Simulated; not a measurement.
# K4Mg2Sn2, a composed functional: a self-consistent calculation at fixed positions

Program: an electronic-structure code (development build), plane waves with its own PAW datasets. The cell is a known structure type with other elements put in, then strained and with its atoms displaced. It was generated, and needn't be a real material.

## Input

Lengths are in Å, energies in eV and positions fractional. Keys for the starting density, mixing and convergence are left out.

```yaml
crystal:
  lattice:
    - [5.592903, -0.22065, -0.090564]
    - [-2.98754, 4.830515, 0.036599]
    - [-0.181089, -0.020048, 11.651442]
  atoms:
    - { symbol: K, position: [0.359449, 0.681993, 0.597379] }
    - { symbol: K, position: [0.654333, 0.324225, 0.067617] }
    - { symbol: K, position: [0.346877, 0.681401, 0.925352] }
    - { symbol: K, position: [0.676652, 0.324537, 0.427881] }
    - { symbol: Mg, position: [0.983543, 0.984128, 0.242891] }
    - { symbol: Mg, position: [0.966785, 0.985274, 0.743701] }
    - { symbol: Sn, position: [0.305449, 0.648751, 0.257887] }
    - { symbol: Sn, position: [0.64807, 0.343039, 0.735244] }
kpoints:
  mp_grid: { grid: [4, 4, 2], shift: [0.5, 0.0, 0.0] }
magnetization:
  spin_polarized: false
scf:
  occupations: { method: cold, width: 0.1918 }
  lower_state_search: "off"
hamiltonian:
  pseudopotentials: { kind: paw }
  xc:
    exchange: { pbe: { weight: 1.0, kappa: 1.142, mu: 0.1246 } }
    correlation: pbe
basis:
  ecutwfc: 420
```

## Result

- Free energy: -21764.8473 eV per cell, -2720.6059 eV per atom (its zero depends on the PAW datasets)
- Energy extrapolated to zero smearing: -21764.8473 eV per cell
- Valence electrons: 84
- k-points at the start of the run: 16
- Spin: not polarised

Electrons near each atom are the smooth valence density's integral over a sphere (radii in Å: K 1.40, Mg 1.40, Sn 1.40). The spheres may overlap, only waves up to 11 Å⁻¹ are summed, and the values aren't ionic charges.

| Atom | Electrons |
|---|---|
| K 1 | 7.85 |
| K 2 | 7.83 |
| K 3 | 7.83 |
| K 4 | 7.84 |
| Mg 5 | 8.70 |
| Mg 6 | 8.73 |
| Sn 7 | 12.16 |
| Sn 8 | 12.19 |

Long-wave Fourier components of the smooth valence density, as its integral over the cell times exp(-iG·r), in electrons:

| h k l | d, Å | Re | Im |
|---|---|---|---|
| 0 0 1 | 11.647 | -1.16 | 1.43 |
| 0 0 2 | 5.823 | -25.2 | -3.24 |
| 1 -1 0 | 4.976 | -7.33 | 0.34 |
| 0 1 0 | 4.709 | -7.87 | 1.47 |
| 1 0 0 | 4.639 | -8.87 | 1.92 |
| 1 -1 -1 | 4.619 | -6.98 | -1.99 |
| 1 -1 1 | 4.534 | 8.35 | 2.34 |
| 0 1 -1 | 4.374 | -5.80 | 0.58 |
| 0 1 1 | 4.357 | 7.11 | 0.94 |
| 1 0 -1 | 4.354 | 9.38 | 2.79 |
| 1 0 1 | 4.267 | -9.01 | -5.37 |
| 0 0 3 | 3.882 | 7.08 | 0.32 |
| 1 -1 -2 | 3.832 | -11.9 | 0.30 |
| 1 -1 2 | 3.736 | -15.2 | -3.36 |

This state isn't known to be the ground state.
